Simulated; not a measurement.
# O4ClBi2Dy, PBE: a self-consistent calculation at fixed positions

Program: an electronic-structure code (development build), plane waves with its own PAW datasets. The cell matches entry 1526497 of the Crystallography Open Database, at 1.004 times its volume per atom.

## Input

Lengths are in Å, energies in eV and positions fractional. Keys for the starting density, mixing and convergence are left out.

```yaml
crystal:
  lattice:
    - [3.860616, 0.0, 0.0]
    - [0.0, 3.860616, 0.0]
    - [0.0, 0.0, 8.905031]
  atoms:
    - { symbol: O, position: [0.5, 0.0, 0.842] }
    - { symbol: O, position: [0.0, 0.5, 0.842] }
    - { symbol: O, position: [0.5, 0.0, 0.158] }
    - { symbol: O, position: [0.0, 0.5, 0.158] }
    - { symbol: Cl, position: [0.0, 0.0, 0.5] }
    - { symbol: Bi, position: [0.5, 0.5, 0.7187] }
    - { symbol: Bi, position: [0.5, 0.5, 0.2813] }
    - { symbol: Dy, position: [0.0, 0.0, 0.0] }
kpoints:
  mp_grid: { grid: [5, 5, 2], shift: [0.5, 0.5, 0.5] }
magnetization:
  spin_polarized: false
scf:
  occupations: { method: fermi_dirac }
  lower_state_search: "off"
hamiltonian:
  pseudopotentials: { kind: paw }
  xc: pbe
basis:
  ecutwfc: 420
```

## Result

- Free energy: -38749.2362 eV per cell, -4843.6545 eV per atom (its zero depends on the PAW datasets)
- Energy extrapolated to zero smearing: -38748.8875 eV per cell
- Valence electrons: 81
- k-points at the start of the run: 6
- Spin: not polarised

Electrons near each atom are the smooth valence density's integral over a sphere (radii in Å: O 0.95, Cl 1.28, Bi 1.40, Dy 1.40). The spheres may overlap, only waves up to 11 Å⁻¹ are summed, and the values aren't ionic charges.

| Atom | Electrons |
|---|---|
| O 1 | 5.69 |
| O 2 | 5.69 |
| O 3 | 5.69 |
| O 4 | 5.69 |
| Cl 5 | 6.19 |
| Bi 6 | 12.76 |
| Bi 7 | 12.76 |
| Dy 8 | 17.90 |

Long-wave Fourier components of the smooth valence density, as its integral over the cell times exp(-iG·r), in electrons:

| h k l | d, Å | Re | Im |
|---|---|---|---|
| 0 0 1 | 8.905 | 19.6 | 0.00 |
| 0 0 2 | 4.452 | -7.50 | 0.00 |
| 0 1 1 | 3.542 | 13.4 | 0.00 |
| 0 1 -1 | 3.542 | 13.4 | 0.00 |
| 1 0 1 | 3.542 | 13.4 | 0.00 |
| 1 0 -1 | 3.542 | 13.4 | 0.00 |
| 0 1 2 | 2.917 | 29.8 | 0.00 |
| 0 1 -2 | 2.917 | 29.8 | 0.00 |
| 1 0 2 | 2.917 | 29.8 | 0.00 |
| 1 0 -2 | 2.917 | 29.8 | 0.00 |
| 1 1 0 | 2.730 | 12.0 | 0.00 |
| 1 -1 0 | 2.730 | 12.0 | 0.00 |
| 1 1 1 | 2.610 | -3.13 | 0.00 |
| 1 1 -1 | 2.610 | -3.13 | 0.00 |

This state isn't known to be the ground state.
